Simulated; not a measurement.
# P12Sr12, PBEsol: a self-consistent calculation at fixed positions

Program: an electronic-structure code (development build), plane waves with its own PAW datasets. The cell is disordered. It was generated, and needn't be a real material.

## Input

Lengths are in Å, energies in eV and positions fractional. Keys for the starting density, mixing and convergence are left out.

```yaml
crystal:
  lattice:
    - [9.946406, -0.127369, -0.341496]
    - [-0.715557, 8.90697, 1.116214]
    - [-0.849994, 0.46475, 8.511889]
  atoms:
    - { symbol: P, position: [0.092576, 0.843791, 0.80739] }
    - { symbol: P, position: [0.739852, 0.890064, 0.762532] }
    - { symbol: P, position: [0.784192, 0.409953, 0.626374] }
    - { symbol: P, position: [0.05072, 0.136169, 0.419203] }
    - { symbol: P, position: [0.8099, 0.087747, 0.285827] }
    - { symbol: P, position: [0.350957, 0.415486, 0.865945] }
    - { symbol: P, position: [0.215548, 0.332416, 0.112069] }
    - { symbol: P, position: [0.348716, 0.043219, 0.536369] }
    - { symbol: P, position: [0.102426, 0.412993, 0.516626] }
    - { symbol: P, position: [0.664368, 0.146527, 0.617403] }
    - { symbol: P, position: [0.93452, 0.998774, 0.087723] }
    - { symbol: P, position: [0.979555, 0.339992, 0.20006] }
    - { symbol: Sr, position: [0.230527, 0.007798, 0.223959] }
    - { symbol: Sr, position: [0.38029, 0.617883, 0.15286] }
    - { symbol: Sr, position: [0.049763, 0.66311, 0.225242] }
    - { symbol: Sr, position: [0.355842, 0.057489, 0.863598] }
    - { symbol: Sr, position: [0.551075, 0.265913, 0.149506] }
    - { symbol: Sr, position: [0.881852, 0.754583, 0.530501] }
    - { symbol: Sr, position: [0.023659, 0.505157, 0.86446] }
    - { symbol: Sr, position: [0.276826, 0.698249, 0.612093] }
    - { symbol: Sr, position: [0.968554, 0.145692, 0.74361] }
    - { symbol: Sr, position: [0.711206, 0.747953, 0.109976] }
    - { symbol: Sr, position: [0.559428, 0.895497, 0.408803] }
    - { symbol: Sr, position: [0.439211, 0.375147, 0.543542] }
kpoints:
  mp_grid: { grid: [2, 2, 2], shift: [0.5, 0.5, 0.0] }
magnetization:
  spin_polarized: false
scf:
  occupations: { method: fermi_dirac, width: 0.113 }
  lower_state_search: "off"
hamiltonian:
  pseudopotentials: { kind: paw }
  xc: pbesol
basis:
  ecutwfc: 420
```

## Result

- Free energy: -50791.9935 eV per cell, -2116.3331 eV per atom (its zero depends on the PAW datasets)
- Energy extrapolated to zero smearing: -50791.6398 eV per cell
- Valence electrons: 180
- k-points at the start of the run: 4
- Spin: not polarised

Electrons near each atom are the smooth valence density's integral over a sphere (radii in Å: P 1.39, Sr 1.40). The spheres may overlap, only waves up to 11 Å⁻¹ are summed, and the values aren't ionic charges.

| Atom | Electrons |
|---|---|
| P 1 | 4.26 |
| P 2 | 4.20 |
| P 3 | 4.17 |
| P 4 | 4.20 |
| P 5 | 4.25 |
| P 6 | 4.28 |
| P 7 | 4.33 |
| P 8 | 4.37 |
| P 9 | 4.16 |
| P 10 | 4.17 |
| P 11 | 4.24 |
| P 12 | 4.23 |
| Sr 13 | 8.17 |
| Sr 14 | 8.07 |
| Sr 15 | 8.12 |
| Sr 16 | 8.07 |
| Sr 17 | 8.01 |
| Sr 18 | 8.05 |
| Sr 19 | 8.09 |
| Sr 20 | 8.07 |
| Sr 21 | 8.10 |
| Sr 22 | 8.05 |
| Sr 23 | 8.10 |
| Sr 24 | 8.03 |

Long-wave Fourier components of the smooth valence density, as its integral over the cell times exp(-iG·r), in electrons:

| h k l | d, Å | Re | Im |
|---|---|---|---|
| 1 0 0 | 9.837 | 9.18 | -14.9 |
| 0 1 0 | 8.826 | 8.03 | 1.17 |
| 0 0 1 | 8.360 | -6.90 | -6.33 |
| 1 -1 0 | 6.823 | 0.17 | 2.93 |
| 1 0 -1 | 6.780 | 2.65 | -11.6 |
| 0 1 1 | 6.678 | 1.61 | -3.06 |
| 1 1 0 | 6.342 | -8.30 | 14.0 |
| 1 0 1 | 6.027 | 4.19 | 1.97 |
| 1 -1 -1 | 5.957 | 4.75 | 3.26 |
| 0 1 -1 | 5.602 | -10.7 | -0.19 |
| 1 1 1 | 5.175 | -3.71 | -0.03 |
| 1 1 -1 | 4.938 | -1.41 | -2.57 |
| 2 0 0 | 4.918 | 8.97 | 11.0 |
| 1 -1 1 | 4.800 | 6.51 | -6.25 |

This state isn't known to be the ground state.
